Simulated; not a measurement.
# Cr3N4, a composed functional: a self-consistent calculation at fixed positions

Program: an electronic-structure code (development build), plane waves with its own PAW datasets. The cell is a crystal's, with a point defect. It was generated, and needn't be a real material.

## Input

Lengths are in Å, energies in eV and positions fractional. Keys for the starting density, mixing and convergence are left out.

```yaml
crystal:
  lattice:
    - [-2.042558, 2.117491, 4.14719]
    - [2.177698, -1.935035, 4.123533]
    - [2.136596, 2.052731, 0.079399]
  atoms:
    - { symbol: Cr, position: [0.028416, 0.994847, 0.950005], spin: -3.0 }
    - { symbol: Cr, position: [0.503322, 0.968756, 0.478259], spin: 3.0 }
    - { symbol: Cr, position: [0.544624, 0.478803, 0.04875], spin: 3.0 }
    - { symbol: "N", position: [0.250594, 0.231787, 0.012834], spin: 0.0 }
    - { symbol: "N", position: [0.251217, 0.758186, 0.568966], spin: 0.0 }
    - { symbol: "N", position: [0.747753, 0.262925, 0.442183], spin: 0.0 }
    - { symbol: "N", position: [0.762958, 0.768443, 0.961617], spin: 0.0 }
kpoints:
  mp_grid: { grid: [4, 4, 6], shift: [0.0, 0.0, 0.5] }
magnetization:
  spin_polarized: true
scf:
  occupations: { method: fermi_dirac }
hamiltonian:
  pseudopotentials: { kind: paw }
  xc: { exchange: r2scan, correlation: pbe }
basis:
  ecutwfc: 500
```

## Result

- Free energy: -11687.5786 eV per cell, -1669.6541 eV per atom (its zero depends on the PAW datasets)
- Energy extrapolated to zero smearing: -11687.5435 eV per cell
- Valence electrons: 62
- k-points at the start of the run: 48
- Spin: collinear
- Total spin moment of the cell: about -1.8 μB

Electrons near each atom are the smooth valence density's integral over a sphere (radii in Å: Cr 1.40, N 1.02). The spheres may overlap, only waves up to 11 Å⁻¹ are summed, and the values aren't ionic charges. The spin moments are the program's own, from other spheres that don't overlap.

| Atom | Electrons | Spin moment, μB |
|---|---|---|
| Cr 1 | 14.22 | -1.76 |
| Cr 2 | 14.16 | -1.89 |
| Cr 3 | 14.21 | 1.46 |
| N 4 | 4.78 | 0.37 |
| N 5 | 5.02 | 0.13 |
| N 6 | 5.10 | -0.11 |
| N 7 | 4.87 | 0.22 |

Long-wave Fourier components of the smooth valence density, as its integral over the cell times exp(-iG·r), in electrons:

| h k l | d, Å | Re | Im |
|---|---|---|---|
| 1 0 0 | 4.794 | -11.0 | 1.37 |
| 0 1 0 | 4.750 | 12.2 | 1.16 |
| 1 1 0 | 4.131 | 10.8 | -5.29 |
| 0 0 1 | 2.957 | 8.72 | -0.43 |
| 1 -1 0 | 2.923 | 8.23 | -4.42 |
| 0 1 1 | 2.586 | -10.8 | 1.76 |
| 1 0 -1 | 2.519 | 6.00 | -5.59 |
| 1 0 1 | 2.515 | 11.1 | 6.57 |
| 2 1 0 | 2.501 | 7.15 | 2.15 |
| 1 2 0 | 2.482 | -9.23 | -3.80 |
| 1 1 1 | 2.469 | 12.0 | 0.60 |
| 0 1 -1 | 2.441 | -3.66 | -6.32 |
| 2 0 0 | 2.397 | 11.0 | -6.93 |
| 0 2 0 | 2.375 | 12.0 | 6.38 |

This state isn't known to be the ground state.
